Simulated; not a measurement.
# I2CH2, r2SCAN with spin-orbit coupling: a self-consistent calculation at fixed positions

Program: an electronic-structure code (development build), plane waves with its own PAW datasets. The cell is strained, with displaced atoms. It was generated, and needn't be a real material.

## Input

Lengths are in Å, energies in eV and positions fractional. Keys for the starting density, mixing and convergence are left out.

```yaml
crystal:
  lattice:
    - [-3.794705, -0.004498, 2.440869]
    - [3.779342, 0.039172, 2.41712]
    - [0.031024, 6.932583, 2.476502]
  atoms:
    - { symbol: I, position: [0.102698, 0.112005, 0.272962] }
    - { symbol: I, position: [0.367802, 0.36041, 0.734136] }
    - { symbol: C, position: [0.009619, 0.981164, 0.99552] }
    - { symbol: H, position: [0.746633, 0.971032, 0.001407] }
    - { symbol: H, position: [0.956033, 0.744584, 0.006139] }
kpoints:
  mp_grid: { grid: [5, 5, 3], shift: [0.0, 0.5, 0.5] }
magnetization:
  noncollinear: true
  spin_orbit: true
scf:
  occupations: { method: fermi_dirac }
hamiltonian:
  pseudopotentials: { kind: paw_fr }
  xc: r2scan
basis:
  ecutwfc: 500
```

## Result

- Free energy: -15314.6150 eV per cell, -3062.9230 eV per atom (its zero depends on the PAW datasets)
- Energy extrapolated to zero smearing: -15314.6150 eV per cell
- Valence electrons: 40
- k-points at the start of the run: 38
- Spin: spinor wavefunctions, with every site's spin moment under 0.01 μB

Electrons near each atom are the smooth valence density's integral over a sphere (radii in Å: I 1.40, C 1.06, H 0.66). The spheres may overlap, only waves up to 11 Å⁻¹ are summed, and the values aren't ionic charges.

| Atom | Electrons |
|---|---|
| I 1 | 15.03 |
| I 2 | 15.10 |
| C 3 | 4.14 |
| H 4 | 0.79 |
| H 5 | 1.04 |

Long-wave Fourier components of the smooth valence density, as its integral over the cell times exp(-iG·r), in electrons:

| h k l | d, Å | Re | Im |
|---|---|---|---|
| 0 0 1 | 6.914 | 1.65 | 0.12 |
| 1 0 1 | 3.938 | 4.69 | -15.1 |
| 0 1 1 | 3.930 | 4.48 | -13.6 |
| 1 0 0 | 3.925 | 5.07 | -15.6 |
| 0 1 0 | 3.892 | 5.01 | -16.0 |
| 1 -1 0 | 3.787 | 26.8 | -0.36 |
| 0 0 2 | 3.457 | -18.1 | 1.05 |
| 1 -1 -1 | 3.337 | -0.88 | -0.57 |
| 1 -1 1 | 3.305 | 1.36 | -0.32 |
| 0 1 2 | 3.081 | 2.18 | 19.0 |
| 1 0 2 | 3.072 | 2.12 | 17.9 |
| 1 0 -1 | 3.055 | 0.96 | 17.3 |
| 0 1 -1 | 3.027 | 1.06 | 16.9 |
| 1 -1 -2 | 2.568 | -14.5 | -1.30 |

This state isn't known to be the ground state.
